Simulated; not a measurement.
# Pb4Sb4O8Cl4, a composed functional: a self-consistent calculation at fixed positions

Program: an electronic-structure code (development build), plane waves with its own PAW datasets. The cell is a crystal's, with a point defect. It was generated, and needn't be a real material.

## Input

Lengths are in Å, energies in eV and positions fractional. Keys for the starting density, mixing and convergence are left out.

```yaml
crystal:
  lattice:
    - [5.705473, 0.030112, -0.012128]
    - [2.819832, -6.216922, -0.000278]
    - [0.023586, 0.010298, -11.176569]
  atoms:
    - { symbol: Pb, position: [0.402432, 0.242502, 0.383174] }
    - { symbol: Pb, position: [0.386006, 0.236774, 0.886746] }
    - { symbol: Pb, position: [0.591091, 0.792473, 0.140544] }
    - { symbol: Pb, position: [0.615846, 0.734859, 0.633403] }
    - { symbol: Sb, position: [0.123266, 0.835734, 0.370765] }
    - { symbol: Sb, position: [0.080883, 0.848256, 0.86407] }
    - { symbol: Sb, position: [0.943391, 0.148587, 0.119691] }
    - { symbol: Sb, position: [0.906771, 0.164812, 0.631898] }
    - { symbol: O, position: [0.241875, 0.991742, 0.985345] }
    - { symbol: O, position: [0.183592, 0.002807, 0.490582] }
    - { symbol: Cl, position: [0.769844, 0.989738, 0.253469] }
    - { symbol: O, position: [0.784532, 0.990116, 0.736904] }
    - { symbol: O, position: [0.799136, 0.991318, 0.013405] }
    - { symbol: O, position: [0.788323, 0.01738, 0.502502] }
    - { symbol: O, position: [0.217823, 0.990643, 0.250813] }
    - { symbol: O, position: [0.222594, 0.006318, 0.753698] }
    - { symbol: Cl, position: [0.734665, 0.509448, 0.389622] }
    - { symbol: Cl, position: [0.772219, 0.510375, 0.875341] }
    - { symbol: Cl, position: [0.263123, 0.506988, 0.111632] }
    - { symbol: O, position: [0.268967, 0.475649, 0.63631] }
kpoints:
  mp_grid: { grid: [4, 3, 2], shift: [0.0, 0.0, 0.0] }
magnetization:
  spin_polarized: false
scf:
  occupations: { method: fermi_dirac }
  lower_state_search: "off"
hamiltonian:
  pseudopotentials: { kind: paw }
  xc: { exchange: r2scan, correlation: pbesol }
basis:
  ecutwfc: 500
```

## Result

- Free energy: -82678.8791 eV per cell, -4133.9440 eV per atom (its zero depends on the PAW datasets)
- Energy extrapolated to zero smearing: -82678.8534 eV per cell
- Valence electrons: 192
- k-points at the start of the run: 14
- Spin: not polarised

Electrons near each atom are the smooth valence density's integral over a sphere (radii in Å: Pb 1.40, Sb 1.40, O 0.95, Cl 1.28). The spheres may overlap, only waves up to 11 Å⁻¹ are summed, and the values aren't ionic charges.

| Atom | Electrons |
|---|---|
| Pb 1 | 11.79 |
| Pb 2 | 11.73 |
| Pb 3 | 11.93 |
| Pb 4 | 11.68 |
| Sb 5 | 13.61 |
| Sb 6 | 13.14 |
| Sb 7 | 13.26 |
| Sb 8 | 13.18 |
| O 9 | 5.72 |
| O 10 | 5.80 |
| Cl 11 | 6.75 |
| O 12 | 5.75 |
| O 13 | 5.74 |
| O 14 | 5.71 |
| O 15 | 5.86 |
| O 16 | 5.74 |
| Cl 17 | 6.21 |
| Cl 18 | 6.21 |
| Cl 19 | 6.22 |
| O 20 | 5.37 |

Long-wave Fourier components of the smooth valence density, as its integral over the cell times exp(-iG·r), in electrons:

| h k l | d, Å | Re | Im |
|---|---|---|---|
| 0 0 1 | 11.177 | 0.21 | 0.47 |
| 0 1 0 | 6.232 | 52.7 | 0.57 |
| 0 0 2 | 5.588 | -1.94 | 0.25 |
| 0 1 -1 | 5.447 | 1.03 | 4.13 |
| 0 1 1 | 5.439 | 5.76 | -2.86 |
| 1 0 0 | 5.208 | 14.6 | -3.81 |
| 1 1 0 | 5.167 | 23.2 | -3.03 |
| 1 0 1 | 4.729 | -1.32 | 0.33 |
| 1 0 -1 | 4.713 | 4.69 | -6.84 |
| 1 1 1 | 4.696 | -5.45 | 0.26 |
| 1 1 -1 | 4.684 | -4.31 | 0.68 |
| 0 1 -2 | 4.164 | -2.43 | -7.28 |
| 0 1 2 | 4.157 | -1.58 | -7.18 |
| 1 0 2 | 3.819 | 28.3 | -1.30 |

This state isn't known to be the ground state.
